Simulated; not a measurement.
# Ti2Ge4, revPBE: a self-consistent calculation at fixed positions

Program: an electronic-structure code (development build), plane waves with its own PAW datasets. The cell is disordered. It was generated, and needn't be a real material.

## Input

Lengths are in Å, energies in eV and positions fractional. Keys for the starting density, mixing and convergence are left out.

```yaml
crystal:
  lattice:
    - [4.018317, -0.033747, 0.930867]
    - [-0.841688, 5.185284, 0.083031]
    - [-0.19049, 0.722557, 4.957501]
  atoms:
    - { symbol: Ti, position: [0.711937, 0.244193, 0.267525] }
    - { symbol: Ti, position: [0.53097, 0.681722, 0.542938] }
    - { symbol: Ge, position: [0.316495, 0.07066, 0.768558] }
    - { symbol: Ge, position: [0.143986, 0.923042, 0.26321] }
    - { symbol: Ge, position: [0.316488, 0.553803, 0.089718] }
    - { symbol: Ge, position: [0.925331, 0.363917, 0.715614] }
kpoints:
  mp_grid: { grid: [5, 4, 4], shift: [0.5, 0.5, 0.0] }
magnetization:
  spin_polarized: false
scf:
  occupations: { method: methfessel_paxton, width: 0.0119 }
  lower_state_search: "off"
hamiltonian:
  pseudopotentials: { kind: paw }
  xc: revpbe
basis:
  ecutwfc: 420
```

## Result

- Free energy: -22201.2273 eV per cell, -3700.2046 eV per atom (its zero depends on the PAW datasets)
- Energy extrapolated to zero smearing: -22201.2273 eV per cell
- Valence electrons: 80
- k-points at the start of the run: 40
- Spin: not polarised

Electrons near each atom are the smooth valence density's integral over a sphere (radii in Å: Ti 1.40, Ge 1.40). The spheres may overlap, only waves up to 11 Å⁻¹ are summed, and the values aren't ionic charges.

| Atom | Electrons |
|---|---|
| Ti 1 | 11.05 |
| Ti 2 | 11.03 |
| Ge 3 | 13.10 |
| Ge 4 | 13.30 |
| Ge 5 | 13.14 |
| Ge 6 | 13.16 |

Long-wave Fourier components of the smooth valence density, as its integral over the cell times exp(-iG·r), in electrons:

| h k l | d, Å | Re | Im |
|---|---|---|---|
| 0 1 0 | 5.081 | -1.50 | -5.51 |
| 0 0 1 | 4.828 | -2.47 | -1.88 |
| 1 0 0 | 3.974 | -2.99 | -13.7 |
| 0 1 1 | 3.912 | 5.64 | -5.43 |
| 1 -1 0 | 3.481 | -9.94 | -1.37 |
| 1 0 1 | 3.459 | 0.29 | -11.3 |
| 0 1 -1 | 3.196 | -11.9 | 0.09 |
| 1 -1 1 | 2.898 | -2.05 | -0.98 |
| 1 1 0 | 2.868 | 14.0 | -17.2 |
| 1 1 1 | 2.822 | 20.4 | -13.7 |
| 1 0 -1 | 2.786 | 2.07 | -10.9 |
| 1 -1 -1 | 2.755 | 0.52 | 4.08 |
| 0 2 0 | 2.541 | 5.74 | -1.59 |
| 0 2 1 | 2.460 | 13.8 | -2.49 |

This state isn't known to be the ground state.
